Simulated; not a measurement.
# InHgCl6Cs2, a composed functional: a self-consistent calculation at fixed positions

Program: an electronic-structure code (development build), plane waves with its own PAW datasets. The cell is a known structure type with other elements put in, at an estimated volume. It was generated, and needn't be a real material.

## Input

Lengths are in Å, energies in eV and positions fractional. Keys for the starting density, mixing and convergence are left out.

```yaml
crystal:
  lattice:
    - [0.0, 7.613594, 0.0]
    - [7.613594, 0.0, 0.0]
    - [3.806797, 3.806797, -5.569848]
  atoms:
    - { symbol: In, position: [0.0, 0.0, 0.0] }
    - { symbol: Hg, position: [0.5, 0.5, 0.0] }
    - { symbol: Cl, position: [0.288, 0.288, 0.424] }
    - { symbol: Cl, position: [0.712, 0.712, 0.576] }
    - { symbol: Cs, position: [0.75, 0.25, 0.5] }
    - { symbol: Cs, position: [0.25, 0.75, 0.5] }
    - { symbol: Cl, position: [0.218, 0.218, 0.0] }
    - { symbol: Cl, position: [0.218, 0.782, 0.0] }
    - { symbol: Cl, position: [0.782, 0.782, 0.0] }
    - { symbol: Cl, position: [0.782, 0.218, 0.0] }
kpoints:
  mp_grid: { grid: [2, 2, 2], shift: [0, 0, 0] }
magnetization:
  spin_polarized: false
scf:
  occupations: { method: fermi_dirac }
hamiltonian:
  pseudopotentials: { kind: paw }
  xc:
    exchange: pbe
    correlation: pbe
    exx: { coeff: 0.297, omega: 0.284 }
basis:
  ecutwfc: 420
```

## Result

The hybrid ran on the mesh above. Its free energy and density were then corrected to a 3×3×3 mesh, by adding the change that a PBE run showed between the two meshes.

- Free energy: -37266.9385 eV per cell, -3726.6939 eV per atom (its zero depends on the PAW datasets)
- Valence electrons: 93
- k-points at the start of the run: 4
- Spin: not polarised

Electrons near each atom are the smooth valence density's integral over a sphere (radii in Å: In 1.40, Hg 1.40, Cl 1.28, Cs 1.40). The spheres may overlap, only waves up to 11 Å⁻¹ are summed, and the values aren't ionic charges.

| Atom | Electrons |
|---|---|
| In 1 | 11.61 |
| Hg 2 | 18.63 |
| Cl 3 | 6.26 |
| Cl 4 | 6.26 |
| Cs 5 | 6.68 |
| Cs 6 | 6.68 |
| Cl 7 | 6.29 |
| Cl 8 | 6.29 |
| Cl 9 | 6.29 |
| Cl 10 | 6.29 |

Long-wave Fourier components of the smooth valence density, as its integral over the cell times exp(-iG·r), in electrons:

| h k l | d, Å | Re | Im |
|---|---|---|---|
| 0 1 0 | 6.286 | -4.66 | 0.00 |
| 0 1 1 | 6.286 | -4.66 | 0.00 |
| 1 0 0 | 6.286 | -4.66 | 0.00 |
| 1 0 1 | 6.286 | -4.66 | 0.00 |
| 0 0 1 | 5.570 | 28.3 | 0.00 |
| 1 1 1 | 5.384 | 27.6 | 0.00 |
| 1 -1 0 | 5.384 | 27.6 | 0.00 |
| 1 1 0 | 3.871 | 25.1 | 0.00 |
| 1 1 2 | 3.871 | 25.1 | 0.00 |
| 1 -1 1 | 3.871 | 25.1 | 0.00 |
| 1 -1 -1 | 3.871 | 25.1 | 0.00 |
| 0 2 1 | 3.807 | 24.4 | 0.00 |
| 2 0 1 | 3.807 | 24.4 | 0.00 |
| 0 1 2 | 3.337 | 3.26 | 0.00 |

This state isn't known to be the ground state.
